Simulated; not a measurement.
# Sb8Be8Na8, a composed functional: a self-consistent calculation at fixed positions

Program: an electronic-structure code (development build), plane waves with its own PAW datasets. The cell is strained, with displaced atoms. It was generated, and needn't be a real material.

## Input

Lengths are in Å, energies in eV and positions fractional. Keys for the starting density, mixing and convergence are left out.

```yaml
crystal:
  lattice:
    - [6.310011, 3.529996, 0.121776]
    - [-4.201458, 7.050959, 0.288488]
    - [4.180103, 0.362267, 9.11357]
  atoms:
    - { symbol: Sb, position: [0.023344, 0.313842, 0.269666] }
    - { symbol: Sb, position: [0.04215, 0.815074, 0.243964] }
    - { symbol: Sb, position: [0.540782, 0.048934, 0.242526] }
    - { symbol: Sb, position: [0.540465, 0.552796, 0.252017] }
    - { symbol: Sb, position: [0.448534, 0.426962, 0.757614] }
    - { symbol: Sb, position: [0.460338, 0.943273, 0.754249] }
    - { symbol: Sb, position: [0.971006, 0.18336, 0.742545] }
    - { symbol: Sb, position: [0.930006, 0.666046, 0.756444] }
    - { symbol: Be, position: [0.290418, 0.19796, 0.746447] }
    - { symbol: Be, position: [0.280158, 0.665022, 0.739821] }
    - { symbol: Be, position: [0.792918, 0.443192, 0.771956] }
    - { symbol: Be, position: [0.811271, 0.918443, 0.739924] }
    - { symbol: Be, position: [0.193455, 0.051454, 0.244623] }
    - { symbol: Be, position: [0.201558, 0.571141, 0.254524] }
    - { symbol: Be, position: [0.702973, 0.309096, 0.247877] }
    - { symbol: Be, position: [0.708056, 0.802535, 0.254675] }
    - { symbol: Na, position: [0.005264, 0.01095, 0.99964] }
    - { symbol: Na, position: [0.010738, 0.494661, 0.989968] }
    - { symbol: Na, position: [0.489088, 0.270182, 0.01547] }
    - { symbol: Na, position: [0.507551, 0.742673, 0.987741] }
    - { symbol: Na, position: [0.261262, 0.376247, 0.481908] }
    - { symbol: Na, position: [0.247035, 0.854724, 0.49134] }
    - { symbol: Na, position: [0.734385, 0.129704, 0.502224] }
    - { symbol: Na, position: [0.750799, 0.625077, 0.499203] }
kpoints:
  mp_grid: { grid: [3, 3, 2], shift: [0.0, 0.5, 0.0] }
magnetization:
  spin_polarized: false
scf:
  occupations: { method: fermi_dirac }
  lower_state_search: "off"
hamiltonian:
  pseudopotentials: { kind: paw }
  xc: { exchange: { b88: 0.89, pbe: 0.11 }, correlation: vwn5 }
basis:
  ecutwfc: 420
```

## Result

- Free energy: -65266.6957 eV per cell, -2719.4457 eV per atom (its zero depends on the PAW datasets)
- Energy extrapolated to zero smearing: -65266.6945 eV per cell
- Valence electrons: 208
- k-points at the start of the run: 10
- Spin: not polarised

Electrons near each atom are the smooth valence density's integral over a sphere (radii in Å: Sb 1.40, Be 1.31, Na 1.40). The spheres may overlap, only waves up to 11 Å⁻¹ are summed, and the values aren't ionic charges.

| Atom | Electrons |
|---|---|
| Sb 1 | 13.38 |
| Sb 2 | 13.46 |
| Sb 3 | 13.35 |
| Sb 4 | 13.43 |
| Sb 5 | 13.44 |
| Sb 6 | 13.30 |
| Sb 7 | 13.38 |
| Sb 8 | 13.54 |
| Be 9 | 2.07 |
| Be 10 | 1.72 |
| Be 11 | 2.13 |
| Be 12 | 1.84 |
| Be 13 | 1.94 |
| Be 14 | 1.84 |
| Be 15 | 1.90 |
| Be 16 | 1.89 |
| Na 17 | 8.23 |
| Na 18 | 8.25 |
| Na 19 | 8.24 |
| Na 20 | 8.25 |
| Na 21 | 8.26 |
| Na 22 | 8.22 |
| Na 23 | 8.25 |
| Na 24 | 8.23 |

Long-wave Fourier components of the smooth valence density, as the integral over the cell of the density times exp(-iG·r), in electrons:

| h k l | d, Å | Re | Im |
|---|---|---|---|
| 0 0 1 | 9.104 | 0.19 | -0.87 |
| 0 1 0 | 8.114 | -3.44 | -1.68 |
| 1 0 1 | 6.798 | -1.94 | -0.47 |
| 1 0 0 | 6.634 | -0.91 | 0.79 |
| 0 1 -1 | 6.575 | -0.55 | 2.26 |
| 0 1 1 | 5.646 | 0.95 | -0.24 |
| 1 -1 1 | 5.419 | 2.32 | 0.80 |
| 1 1 0 | 5.230 | -2.25 | -1.24 |
| 1 -1 0 | 5.047 | 2.08 | -0.08 |
| 1 1 1 | 5.025 | 1.32 | -5.76 |
| 1 0 2 | 4.731 | 2.14 | -0.14 |
| 1 0 -1 | 4.567 | -0.56 | -1.11 |
| 0 0 2 | 4.552 | -42.4 | 5.91 |
| 1 -1 2 | 4.345 | -4.04 | 1.91 |

This state isn't known to be the ground state.
